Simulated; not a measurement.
# Fe2O2Cl2, PBE: a self-consistent calculation at fixed positions

Program: an electronic-structure code (development build), plane waves with its own PAW datasets. The cell is a known structure type with other elements put in, then strained and with its atoms displaced. It was generated, and needn't be a real material.

## Input

Lengths are in Å, energies in eV and positions fractional. Keys for the starting density, mixing and convergence are left out.

```yaml
crystal:
  lattice:
    - [3.636307, 0.003141, 0.013693]
    - [0.003141, 3.561666, 0.009139]
    - [0.023222, 0.015499, 6.14583]
  atoms:
    - { symbol: Fe, position: [0.996748, 0.501173, 0.165663], spin: 4, spin_axis: [0.44924, 0.00263, 0.89341] }
    - { symbol: Fe, position: [0.478576, 0.00944, 0.816679], spin: 4, spin_axis: [0.44518, -0.00188, -0.89544] }
    - { symbol: O, position: [0.072929, 0.06351, 0.00429] }
    - { symbol: O, position: [0.470035, 0.51467, 0.981094] }
    - { symbol: Cl, position: [0.980015, 0.5202, 0.617534] }
    - { symbol: Cl, position: [0.483841, 0.034057, 0.35613] }
kpoints:
  mp_grid: { grid: [5, 5, 3], shift: [0.0, 0.5, 0.0] }
magnetization:
  noncollinear: true
  spin_orbit: false
scf:
  occupations: { method: cold, width: 0.2655 }
hamiltonian:
  pseudopotentials: { kind: paw }
  xc: pbe
basis:
  ecutwfc: 420
```

## Result

- Free energy: -12252.8910 eV per cell, -2042.1485 eV per atom (its zero depends on the PAW datasets)
- Energy extrapolated to zero smearing: -12252.8934 eV per cell
- Valence electrons: 58
- k-points at the start of the run: 38
- Spin: spinor wavefunctions
- Total spin moment of the cell: about (0.0, 0.0, 0.0) μB

Electrons near each atom are the smooth valence density's integral over a sphere (radii in Å: Fe 1.40, O 0.95, Cl 1.28). The spheres may overlap, only waves up to 11 Å⁻¹ are summed, and the values aren't ionic charges. The spin moments are the program's own, under a smooth weight round each atom that overlaps its neighbours', so an atom can show some of a neighbour's spin and they needn't add up to the total.

| Atom | Electrons | Spin moment (x, y, z), μB |
|---|---|---|
| Fe 1 | 15.35 | 0.02, 0.01, 3.57 |
| Fe 2 | 15.40 | -0.01, -0.01, -3.56 |
| O 3 | 5.67 | 0.00, 0.00, 0.05 |
| O 4 | 5.63 | 0.00, 0.00, -0.08 |
| Cl 5 | 6.21 | 0.00, 0.00, -0.07 |
| Cl 6 | 6.22 | 0.00, 0.00, 0.08 |

Long-wave Fourier components of the smooth valence density, as its integral over the cell times exp(-iG·r), in electrons:

| h k l | d, Å | Re | Im |
|---|---|---|---|
| 0 0 1 | 6.146 | 16.2 | 0.57 |
| 1 0 0 | 3.636 | -0.34 | -4.40 |
| 0 1 0 | 3.562 | -0.46 | -2.45 |
| 1 0 1 | 3.140 | 1.41 | -19.0 |
| 1 0 -1 | 3.119 | -0.68 | 12.0 |
| 0 1 1 | 3.088 | -1.32 | 12.8 |
| 0 1 -1 | 3.075 | -0.63 | -15.7 |
| 0 0 2 | 3.073 | -4.69 | -0.72 |
| 1 1 0 | 2.547 | -19.0 | -3.23 |
| 1 -1 0 | 2.542 | -17.4 | -2.84 |
| 1 1 1 | 2.360 | 0.94 | -2.82 |
| 1 0 2 | 2.356 | 3.93 | -22.4 |
| 1 -1 1 | 2.350 | 2.52 | 0.96 |
| 1 -1 -1 | 2.348 | 0.13 | 0.53 |

This state isn't known to be the ground state.
